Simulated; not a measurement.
# Br2Li2Sb2Ta, PBE: a self-consistent calculation at fixed positions

Program: an electronic-structure code (development build), plane waves with its own PAW datasets. The cell is a crystal's, with a point defect. It was generated, and needn't be a real material.

## Input

Lengths are in Å, energies in eV and positions fractional. Keys for the starting density, mixing and convergence are left out.

```yaml
crystal:
  lattice:
    - [4.918589, 0.000237, -0.004111]
    - [-2.45909, 4.213133, -0.007335]
    - [-0.006669, -0.01759, 7.967153]
  atoms:
    - { symbol: Br, position: [0.336532, 0.668118, 0.990225] }
    - { symbol: Br, position: [0.651505, 0.315673, 0.495771] }
    - { symbol: Li, position: [0.992087, 0.987133, 0.167327] }
    - { symbol: Li, position: [0.990669, 0.994966, 0.663606] }
    - { symbol: Sb, position: [0.345508, 0.672276, 0.387176] }
    - { symbol: Sb, position: [0.679644, 0.336031, 0.883571] }
    - { symbol: Ta, position: [0.677753, 0.267641, 0.224617] }
kpoints:
  mp_grid: { grid: [4, 4, 3], shift: [0.0, 0.0, 0.0] }
magnetization:
  spin_polarized: false
scf:
  occupations: { method: fermi_dirac }
  lower_state_search: "off"
hamiltonian:
  pseudopotentials: { kind: paw }
  xc: pbe
basis:
  ecutwfc: 420
```

## Result

- Free energy: -28873.4054 eV per cell, -4124.7722 eV per atom (its zero depends on the PAW datasets)
- Energy extrapolated to zero smearing: -28873.3378 eV per cell
- Valence electrons: 63
- k-points at the start of the run: 26
- Spin: not polarised

Electrons near each atom are the smooth valence density's integral over a sphere (radii in Å: Br 1.40, Li 1.40, Sb 1.40, Ta 1.40). The spheres may overlap, only waves up to 11 Å⁻¹ are summed, and the values aren't ionic charges.

| Atom | Electrons |
|---|---|
| Br 1 | 6.04 |
| Br 2 | 6.51 |
| Li 3 | 2.69 |
| Li 4 | 2.30 |
| Sb 5 | 13.12 |
| Sb 6 | 13.12 |
| Ta 7 | 11.41 |

Long-wave Fourier components of the smooth valence density, as its integral over the cell times exp(-iG·r), in electrons:

| h k l | d, Å | Re | Im |
|---|---|---|---|
| 0 0 1 | 7.967 | 1.65 | -11.1 |
| 1 0 0 | 4.248 | -15.7 | 8.98 |
| 1 -1 0 | 4.248 | -19.2 | -4.07 |
| 0 1 0 | 4.213 | -11.7 | -8.54 |
| 0 0 2 | 3.983 | 0.82 | 15.9 |
| 1 0 -1 | 3.754 | 5.19 | 4.01 |
| 1 -1 1 | 3.749 | 5.52 | -1.62 |
| 1 -1 -1 | 3.747 | -8.71 | -13.4 |
| 1 0 1 | 3.743 | -3.52 | 12.4 |
| 0 1 -1 | 3.731 | -4.44 | -8.16 |
| 0 1 1 | 3.718 | 2.91 | -7.68 |
| 1 0 -2 | 2.911 | -4.54 | 5.10 |
| 1 -1 2 | 2.907 | -2.12 | -6.84 |
| 1 -1 -2 | 2.905 | 1.18 | 13.9 |

This state isn't known to be the ground state.
